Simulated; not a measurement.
# NdNi5, PBE: a self-consistent calculation at fixed positions

Program: an electronic-structure code (development build), plane waves with its own PAW datasets. The cell is a known structure type with other elements put in, then strained and with its atoms displaced. It was generated, and needn't be a real material.

## Input

Lengths are in Å, energies in eV and positions fractional. Keys for the starting density, mixing and convergence are left out.

```yaml
crystal:
  lattice:
    - [2.547686, 4.546972, -0.008922]
    - [-2.621758, 4.589738, 0.018614]
    - [-0.021751, 0.00442, 4.036358]
  atoms:
    - { symbol: Nd, position: [0.020007, 0.979805, 0.979959] }
    - { symbol: Ni, position: [0.498116, 0.496662, 0.518592] }
    - { symbol: Ni, position: [0.511973, 0.019808, 0.497204] }
    - { symbol: Ni, position: [0.004253, 0.509582, 0.443667] }
    - { symbol: Ni, position: [0.318752, 0.350523, 0.989644] }
    - { symbol: Ni, position: [0.653643, 0.678585, 0.997444] }
kpoints:
  mp_grid: { grid: [4, 4, 5], shift: [0.0, 0.5, 0.5] }
magnetization:
  spin_polarized: false
scf:
  occupations: { method: fermi_dirac }
  lower_state_search: "off"
hamiltonian:
  pseudopotentials: { kind: paw }
  xc: pbe
basis:
  ecutwfc: 420
```

## Result

- Free energy: -36529.0314 eV per cell, -6088.1719 eV per atom (its zero depends on the PAW datasets)
- Energy extrapolated to zero smearing: -36528.6257 eV per cell
- Valence electrons: 104
- k-points at the start of the run: 40
- Spin: not polarised

Electrons near each atom are the smooth valence density's integral over a sphere (radii in Å: Nd 1.40, Ni 1.38). The spheres may overlap, only waves up to 11 Å⁻¹ are summed, and the values aren't ionic charges.

| Atom | Electrons |
|---|---|
| Nd 1 | 11.49 |
| Ni 2 | 17.58 |
| Ni 3 | 17.57 |
| Ni 4 | 17.61 |
| Ni 5 | 17.66 |
| Ni 6 | 17.59 |

Long-wave Fourier components of the smooth valence density, as the integral over the cell of the density times exp(-iG·r), in electrons:

| h k l | d, Å | Re | Im |
|---|---|---|---|
| 1 1 0 | 4.568 | -21.3 | 5.13 |
| 0 1 0 | 4.530 | -22.5 | 1.39 |
| 1 0 0 | 4.467 | -21.8 | -1.98 |
| 0 0 1 | 4.036 | -5.42 | -1.43 |
| 0 1 1 | 3.029 | 6.02 | 6.47 |
| 1 1 1 | 3.028 | 5.59 | 2.62 |
| 1 1 -1 | 3.022 | 5.93 | -11.1 |
| 1 0 -1 | 3.007 | 6.69 | 3.28 |
| 0 1 -1 | 2.998 | 4.54 | 0.25 |
| 1 0 1 | 2.983 | 7.90 | -8.22 |
| 1 2 0 | 2.643 | 18.4 | -0.24 |
| 2 1 0 | 2.605 | 17.3 | -1.14 |
| 1 -1 0 | 2.584 | 17.2 | 1.99 |
| 2 2 0 | 2.284 | 25.7 | -5.60 |

This state isn't known to be the ground state. Spin polarisation was switched off, and a magnetic state may lie much lower.
